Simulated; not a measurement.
# La4S7SeRu4, LDA: a self-consistent calculation at fixed positions

Program: an electronic-structure code (development build), plane waves with its own PAW datasets. The cell is a crystal's, with a point defect. It was generated, and needn't be a real material.

## Input

Lengths are in Å, energies in eV and positions fractional. Keys for the starting density, mixing and convergence are left out.

```yaml
crystal:
  lattice:
    - [6.524365, 0.027447, 0.016563]
    - [0.030283, 7.441763, 0.048443]
    - [-1.016342, 0.041094, 7.011386]
  atoms:
    - { symbol: La, position: [0.853444, 0.101404, 0.247311] }
    - { symbol: La, position: [0.20674, 0.543447, 0.301417] }
    - { symbol: La, position: [0.244403, 0.93991, 0.862204] }
    - { symbol: La, position: [0.789798, 0.403801, 0.674082] }
    - { symbol: S, position: [0.441453, 0.611587, 0.726939] }
    - { symbol: S, position: [0.592819, 0.121082, 0.814663] }
    - { symbol: S, position: [0.613605, 0.36402, 0.301748] }
    - { symbol: Se, position: [0.404724, 0.865084, 0.210043] }
    - { symbol: Ru, position: [0.383866, 0.182455, 0.441806] }
    - { symbol: Ru, position: [0.528419, 0.667822, 0.06897] }
    - { symbol: Ru, position: [0.591878, 0.847172, 0.549625] }
    - { symbol: Ru, position: [0.402823, 0.364611, 0.920072] }
    - { symbol: S, position: [0.073358, 0.271806, 0.499322] }
    - { symbol: S, position: [0.914393, 0.745781, 0.981214] }
    - { symbol: S, position: [0.924985, 0.754694, 0.54271] }
    - { symbol: S, position: [0.107116, 0.29383, 0.032378] }
kpoints:
  mp_grid: { grid: [3, 3, 3], shift: [0.0, 0.5, 0.0] }
magnetization:
  spin_polarized: false
scf:
  occupations: { method: cold, width: 0.1147 }
  lower_state_search: "off"
hamiltonian:
  pseudopotentials: { kind: paw }
  xc: lda
basis:
  ecutwfc: 420
```

## Result

- Free energy: -58819.4420 eV per cell, -3676.2151 eV per atom (its zero depends on the PAW datasets)
- Energy extrapolated to zero smearing: -58819.4457 eV per cell
- Valence electrons: 166
- k-points at the start of the run: 14
- Spin: not polarised

Electrons near each atom are the smooth valence density's integral over a sphere (radii in Å: La 1.40, S 1.32, Se 1.40, Ru 1.40). The spheres may overlap, only waves up to 11 Å⁻¹ are summed, and the values aren't ionic charges.

| Atom | Electrons |
|---|---|
| La 1 | 8.36 |
| La 2 | 8.36 |
| La 3 | 8.37 |
| La 4 | 8.36 |
| S 5 | 5.53 |
| S 6 | 5.42 |
| S 7 | 5.53 |
| Se 8 | 15.95 |
| Ru 9 | 15.17 |
| Ru 10 | 15.61 |
| Ru 11 | 15.05 |
| Ru 12 | 15.29 |
| S 13 | 5.80 |
| S 14 | 5.21 |
| S 15 | 5.36 |
| S 16 | 5.53 |

Long-wave Fourier components of the smooth valence density, as its integral over the cell times exp(-iG·r), in electrons:

| h k l | d, Å | Re | Im |
|---|---|---|---|
| 0 1 0 | 7.441 | 1.05 | 2.88 |
| 0 0 1 | 7.013 | 0.92 | -10.9 |
| 1 0 0 | 6.459 | -45.5 | -13.5 |
| 0 1 1 | 5.137 | -6.88 | 1.69 |
| 1 0 -1 | 5.125 | 3.19 | -14.3 |
| 0 1 -1 | 5.071 | -17.3 | 14.7 |
| 1 1 0 | 4.902 | -10.5 | -11.5 |
| 1 -1 0 | 4.854 | 5.02 | 11.8 |
| 1 0 1 | 4.449 | -14.4 | -6.68 |
| 1 -1 -1 | 4.224 | -4.13 | -6.18 |
| 1 1 -1 | 4.218 | 29.0 | -1.74 |
| 1 1 1 | 3.844 | 15.1 | -5.42 |
| 1 -1 1 | 3.793 | 25.0 | 11.6 |
| 0 2 0 | 3.721 | -21.5 | 16.0 |

This state isn't known to be the ground state.
